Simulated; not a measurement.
# Au4Yb2, PBE: a self-consistent calculation at fixed positions

Program: an electronic-structure code (development build), plane waves with its own PAW datasets. The cell is a known structure type with other elements put in, then strained and with its atoms displaced. It was generated, and needn't be a real material.

## Input

Lengths are in Å, energies in eV and positions fractional. Keys for the starting density, mixing and convergence are left out.

```yaml
crystal:
  lattice:
    - [-2.452891, 3.622568, 3.943449]
    - [4.810505, -0.046943, -0.011504]
    - [2.377416, 3.66089, -4.023092]
  atoms:
    - { symbol: Au, position: [0.253102, 0.213817, 0.86517] }
    - { symbol: Au, position: [0.590532, 0.21313, 0.264184] }
    - { symbol: Au, position: [0.777948, 0.800768, 0.094449] }
    - { symbol: Au, position: [0.369695, 0.836375, 0.728667] }
    - { symbol: Yb, position: [0.770903, 0.507405, 0.741243] }
    - { symbol: Yb, position: [0.220375, 0.453922, 0.325085] }
kpoints:
  mp_grid: { grid: [4, 5, 4], shift: [0.5, 0.5, 0.0] }
magnetization:
  spin_polarized: true
scf:
  occupations: { method: cold, width: 0.023 }
hamiltonian:
  pseudopotentials: { kind: paw }
  xc: pbe
basis:
  ecutwfc: 420
```

## Result

- Free energy: -80190.4282 eV per cell, -13365.0714 eV per atom (its zero depends on the PAW datasets)
- Energy extrapolated to zero smearing: -80190.4283 eV per cell
- Valence electrons: 124
- k-points at the start of the run: 40
- Spin: collinear, with every site's spin moment under 0.01 μB

Electrons near each atom are the smooth valence density's integral over a sphere (radii in Å: Au 1.40, Yb 1.40). The spheres may overlap, only waves up to 11 Å⁻¹ are summed, and the values aren't ionic charges.

| Atom | Electrons |
|---|---|
| Au 1 | 18.00 |
| Au 2 | 18.00 |
| Au 3 | 17.96 |
| Au 4 | 17.95 |
| Yb 5 | 22.00 |
| Yb 6 | 21.96 |

Long-wave Fourier components of the smooth valence density, as the integral over the cell of the density times exp(-iG·r), in electrons:

| h k l | d, Å | Re | Im |
|---|---|---|---|
| 0 0 1 | 5.430 | 9.99 | 5.28 |
| 1 0 0 | 5.313 | -15.6 | -3.16 |
| 1 -1 -1 | 4.125 | -3.32 | -3.18 |
| 0 1 0 | 4.106 | -18.7 | -6.64 |
| 1 -1 0 | 4.051 | 4.16 | -8.58 |
| 1 0 -1 | 3.977 | 1.13 | 10.3 |
| 0 1 1 | 3.976 | 0.21 | 5.29 |
| 1 0 1 | 3.640 | 3.30 | 10.0 |
| 0 1 -1 | 2.849 | 22.3 | 2.56 |
| 1 -1 -2 | 2.835 | 29.8 | 9.38 |
| 2 -1 -1 | 2.827 | -26.4 | 3.52 |
| 1 1 0 | 2.789 | -23.6 | 1.30 |
| 1 -1 1 | 2.763 | 39.8 | -9.94 |
| 2 -1 0 | 2.738 | 47.5 | 6.60 |

This state isn't known to be the ground state.
